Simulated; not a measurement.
# Sc2Os2O6, a composed functional: a self-consistent calculation at fixed positions

Program: an electronic-structure code (development build), plane waves with its own PAW datasets. The cell is a known structure type with other elements put in, then strained and with its atoms displaced. It was generated, and needn't be a real material.

## Input

Lengths are in Å, energies in eV and positions fractional. Keys for the starting density, mixing and convergence are left out.

```yaml
crystal:
  lattice:
    - [2.694411, 4.428568, 0.013848]
    - [-2.71944, 4.443019, -0.002724]
    - [0.023157, -2.951451, 4.569504]
  atoms:
    - { symbol: Sc, position: [0.200156, 0.218723, 0.650541] }
    - { symbol: Sc, position: [0.689533, 0.720033, 0.119043] }
    - { symbol: Os, position: [0.991078, 0.990352, 0.987022] }
    - { symbol: Os, position: [0.502997, 0.492871, 0.503864] }
    - { symbol: O, position: [0.107909, 0.409465, 0.307912] }
    - { symbol: O, position: [0.781764, 0.127224, 0.306458] }
    - { symbol: O, position: [0.388542, 0.795259, 0.318284] }
    - { symbol: O, position: [0.29907, 0.902112, 0.816574] }
    - { symbol: O, position: [0.901326, 0.597004, 0.808033] }
    - { symbol: O, position: [0.618385, 0.296498, 0.80775] }
kpoints:
  mp_grid: { grid: [4, 4, 4], shift: [0.5, 0.0, 0.5] }
magnetization:
  spin_polarized: false
scf:
  occupations: { method: fermi_dirac, width: 0.0783 }
  lower_state_search: "off"
hamiltonian:
  pseudopotentials: { kind: paw }
  xc: { exchange: r2scan, correlation: pbe }
basis:
  ecutwfc: 500
```

## Result

- Free energy: -30488.9974 eV per cell, -3048.8997 eV per atom (its zero depends on the PAW datasets)
- Energy extrapolated to zero smearing: -30488.9110 eV per cell
- Valence electrons: 90
- k-points at the start of the run: 32
- Spin: not polarised

Electrons near each atom are the smooth valence density's integral over a sphere (radii in Å: Sc 1.40, Os 1.40, O 0.95). The spheres may overlap, only waves up to 11 Å⁻¹ are summed, and the values aren't ionic charges.

| Atom | Electrons |
|---|---|
| Sc 1 | 10.09 |
| Sc 2 | 10.08 |
| Os 3 | 15.11 |
| Os 4 | 15.33 |
| O 5 | 5.79 |
| O 6 | 5.84 |
| O 7 | 5.80 |
| O 8 | 5.87 |
| O 9 | 5.88 |
| O 10 | 5.84 |

Long-wave Fourier components of the smooth valence density, as its integral over the cell times exp(-iG·r), in electrons:

| h k l | d, Å | Re | Im |
|---|---|---|---|
| 0 0 1 | 4.573 | 1.16 | 2.35 |
| 0 1 0 | 4.384 | -0.73 | -0.33 |
| 1 0 0 | 4.379 | -0.59 | 0.80 |
| 1 1 -1 | 4.218 | -2.16 | 0.14 |
| 0 1 -1 | 3.846 | 11.0 | 10.9 |
| 1 0 -1 | 3.814 | 10.4 | 8.51 |
| 1 1 0 | 3.729 | 11.0 | -9.63 |
| 1 0 1 | 2.761 | 19.1 | 10.1 |
| 0 1 1 | 2.751 | 20.9 | 9.46 |
| 1 1 -2 | 2.710 | 19.3 | -8.55 |
| 1 -1 0 | 2.707 | 13.8 | 0.70 |
| 1 2 -1 | 2.601 | 15.6 | 1.58 |
| 2 1 -1 | 2.589 | 15.8 | 2.22 |
| 0 1 -2 | 2.365 | 0.35 | 1.49 |

This state isn't known to be the ground state.
